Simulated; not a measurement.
# Re2I, PBE: a self-consistent calculation at fixed positions

Program: an electronic-structure code (development build), plane waves with its own PAW datasets. The cell is a known structure type with other elements put in, then strained and with its atoms displaced. It was generated, and needn't be a real material.

## Input

Lengths are in Å, energies in eV and positions fractional. Keys for the starting density, mixing and convergence are left out.

```yaml
crystal:
  lattice:
    - [4.566557, -0.005669, 0.005171]
    - [-2.288188, 3.933775, -0.00245]
    - [0.004925, 0.000149, 4.32417]
  atoms:
    - { symbol: Re, position: [0.289562, 0.680987, 0.504508] }
    - { symbol: Re, position: [0.697519, 0.312312, 0.503488] }
    - { symbol: I, position: [0.971825, 0.91673, 0.901642] }
kpoints:
  mp_grid: { grid: [5, 5, 4], shift: [0.5, 0.0, 0.0] }
magnetization:
  spin_polarized: false
scf:
  occupations: { method: fermi_dirac }
  lower_state_search: "off"
hamiltonian:
  pseudopotentials: { kind: paw }
  xc: pbe
basis:
  ecutwfc: 420
```

## Result

- Free energy: -29242.6902 eV per cell, -9747.5634 eV per atom (its zero depends on the PAW datasets)
- Energy extrapolated to zero smearing: -29242.6163 eV per cell
- Valence electrons: 47
- k-points at the start of the run: 51
- Spin: not polarised

Electrons near each atom are the smooth valence density's integral over a sphere (radii in Å: Re 1.40, I 1.40). The spheres may overlap, only waves up to 11 Å⁻¹ are summed, and the values aren't ionic charges.

| Atom | Electrons |
|---|---|
| Re 1 | 13.64 |
| Re 2 | 13.60 |
| I 3 | 14.96 |

Long-wave Fourier components of the smooth valence density, as its integral over the cell times exp(-iG·r), in electrons:

| h k l | d, Å | Re | Im |
|---|---|---|---|
| 0 0 1 | 4.324 | -11.6 | 7.90 |
| 1 -1 0 | 3.953 | -4.47 | -4.46 |
| 1 0 0 | 3.945 | 6.13 | 1.90 |
| 0 1 0 | 3.931 | 2.23 | 5.89 |
| 1 -1 1 | 2.920 | 21.6 | 2.57 |
| 1 0 1 | 2.917 | 11.4 | 7.08 |
| 1 -1 -1 | 2.915 | 17.8 | -7.45 |
| 1 0 -1 | 2.911 | 13.2 | -3.87 |
| 0 1 1 | 2.909 | 10.4 | 8.82 |
| 0 1 -1 | 2.909 | 16.1 | -0.62 |
| 2 -1 0 | 2.283 | 17.0 | -0.68 |
| 1 -2 0 | 2.275 | 15.0 | -5.78 |
| 1 1 0 | 2.271 | 16.8 | 5.52 |
| 0 0 2 | 2.162 | 13.1 | 6.20 |

This state isn't known to be the ground state.
